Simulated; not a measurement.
# SmCl2, PBE +U with spin-orbit coupling: a self-consistent calculation at fixed positions

Program: an electronic-structure code (development build), plane waves with its own PAW datasets. The cell is a known structure type with other elements put in, at an estimated volume. It was generated, and needn't be a real material.

## Input

Lengths are in Å, energies in eV and positions fractional. Keys for the starting density, mixing and convergence are left out.

```yaml
crystal:
  lattice:
    - [0.0, 3.46083428, 3.46083428]
    - [3.46083428, 0.0, 3.46083428]
    - [3.46083428, 3.46083428, 0.0]
  atoms:
    - { symbol: Sm, position: [0.0, 0.0, 0.0] }
    - { symbol: Cl, position: [0.25, 0.25, 0.25] }
    - { symbol: Cl, position: [0.75, 0.75, 0.75] }
kpoints:
  mp_grid: { grid: [5, 5, 5], shift: [0.0, 0.0, 0.0] }
magnetization:
  noncollinear: true
  spin_orbit: true
scf:
  occupations: { method: fermi_dirac }
hamiltonian:
  pseudopotentials: { kind: paw_fr }
  xc: pbe
  hubbard:
    projectors: all-electron-ortho-atomic
    sites: [{ species: Sm, l: f, u_eff: 6.64 }]
basis:
  ecutwfc: 420
```

## Result

- Free energy: -10414.5174 eV per cell, -3471.5058 eV per atom (its zero depends on the PAW datasets)
- Energy extrapolated to zero smearing: -10414.5174 eV per cell
- Valence electrons: 30
- k-points at the start of the run: 10
- Spin: spinor wavefunctions, with every site's spin moment under 0.01 μB

Electrons near each atom are the smooth valence density's integral over a sphere (radii in Å: Sm 1.40, Cl 1.28). The spheres may overlap, only waves up to 11 Å⁻¹ are summed, and the values aren't ionic charges.

| Atom | Electrons |
|---|---|
| Sm 1 | 13.74 |
| Cl 2 | 6.27 |
| Cl 3 | 6.27 |

Eigenvalues of the Hubbard occupation matrices (spin and orbital together):

- Sm 1 4f: 0.00 0.00 0.00 0.00 0.00 0.00 0.01 0.01 1.00 1.00 1.00 1.00 1.00 1.00

Long-wave Fourier components of the smooth valence density, as the integral over the cell of the density times exp(-iG·r), in electrons:

| h k l | d, Å | Re | Im |
|---|---|---|---|
| 0 0 1 | 3.996 | 11.0 | 0.00 |
| 0 1 0 | 3.996 | 11.0 | 0.00 |
| 1 0 0 | 3.996 | 11.0 | 0.00 |
| 1 1 1 | 3.996 | 11.0 | 0.00 |
| 0 1 1 | 3.461 | 1.47 | 0.00 |
| 1 0 1 | 3.461 | 1.47 | 0.00 |
| 1 1 0 | 3.461 | 1.47 | 0.00 |
| 0 1 -1 | 2.447 | 12.1 | 0.00 |
| 1 0 -1 | 2.447 | 12.1 | 0.00 |
| 1 1 2 | 2.447 | 12.1 | 0.00 |
| 1 2 1 | 2.447 | 12.1 | 0.00 |
| 1 -1 0 | 2.447 | 12.1 | 0.00 |
| 2 1 1 | 2.447 | 12.1 | 0.00 |
| 0 1 2 | 2.087 | 5.69 | 0.00 |

A later search on this cell and these settings reached a state 1460 meV per atom lower, so the state above isn't the ground state. An open f shell has many self-consistent states, and a run often ends in a higher one.
